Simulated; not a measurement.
# O4ClPt2Dy, r2SCAN +U: a self-consistent calculation at fixed positions

Program: an electronic-structure code (development build), plane waves with its own PAW datasets. The cell is a known structure type with other elements put in, then strained and with its atoms displaced. It was generated, and needn't be a real material.

## Input

Lengths are in Å, energies in eV and positions fractional. Keys for the starting density, mixing and convergence are left out.

```yaml
crystal:
  lattice:
    - [3.52715, 0.008366, -0.005657]
    - [0.008366, 3.620346, 0.017092]
    - [-0.01305, 0.039426, 8.3856]
  atoms:
    - { symbol: O, position: [0.466315, 0.001551, 0.839139] }
    - { symbol: O, position: [0.019403, 0.48852, 0.854568] }
    - { symbol: O, position: [0.531718, 0.974576, 0.151528] }
    - { symbol: O, position: [0.029505, 0.53407, 0.155604] }
    - { symbol: Cl, position: [0.036653, 0.06572, 0.493283] }
    - { symbol: Pt, position: [0.532422, 0.500134, 0.732418] }
    - { symbol: Pt, position: [0.502202, 0.506333, 0.27888] }
    - { symbol: Dy, position: [0.996809, 0.981527, 0.989874] }
kpoints:
  mp_grid: { grid: [5, 5, 2], shift: [0.5, 0.0, 0.0] }
magnetization:
  spin_polarized: false
scf:
  occupations: { method: fermi_dirac }
hamiltonian:
  pseudopotentials: { kind: paw }
  xc: r2scan
  hubbard:
    projectors: all-electron-ortho-atomic
    sites: [{ species: Dy, l: f, u: 4.82, j: 1.0 }]
basis:
  ecutwfc: 500
```

## Result

- Free energy: -39040.2135 eV per cell, -4880.0267 eV per atom (its zero depends on the PAW datasets)
- Energy extrapolated to zero smearing: -39040.0827 eV per cell
- Valence electrons: 87
- k-points at the start of the run: 26
- Spin: not polarised

Electrons near each atom are the smooth valence density's integral over a sphere (radii in Å: O 0.95, Cl 1.28, Pt 1.40, Dy 1.40). The spheres may overlap, only waves up to 11 Å⁻¹ are summed, and the values aren't ionic charges.

| Atom | Electrons |
|---|---|
| O 1 | 5.82 |
| O 2 | 5.83 |
| O 3 | 5.75 |
| O 4 | 5.75 |
| Cl 5 | 6.15 |
| Pt 6 | 17.07 |
| Pt 7 | 16.96 |
| Dy 8 | 18.36 |

Eigenvalues of the Hubbard occupation matrices (for one spin):

- Dy 8 4f: 0.11 0.14 0.23 1.00 1.00 1.00 1.00

Long-wave Fourier components of the smooth valence density, as its integral over the cell times exp(-iG·r), in electrons:

| h k l | d, Å | Re | Im |
|---|---|---|---|
| 0 0 1 | 8.385 | 20.3 | 1.02 |
| 0 0 2 | 4.193 | -13.0 | 4.13 |
| 0 1 0 | 3.620 | -6.66 | 1.82 |
| 1 0 0 | 3.527 | -6.01 | 0.40 |
| 0 1 1 | 3.335 | 14.9 | 4.63 |
| 0 1 -1 | 3.312 | 10.8 | 3.00 |
| 1 0 -1 | 3.255 | 14.0 | -0.46 |
| 1 0 1 | 3.248 | 12.2 | 0.58 |
| 0 0 3 | 2.795 | 0.44 | 1.06 |
| 0 1 2 | 2.753 | 34.2 | -0.70 |
| 0 1 -2 | 2.727 | 30.9 | -0.64 |
| 1 0 -2 | 2.703 | 31.5 | -2.71 |
| 1 0 2 | 2.695 | 35.0 | -1.25 |
| 1 1 0 | 2.532 | 15.6 | -1.37 |

This state isn't known to be the ground state.
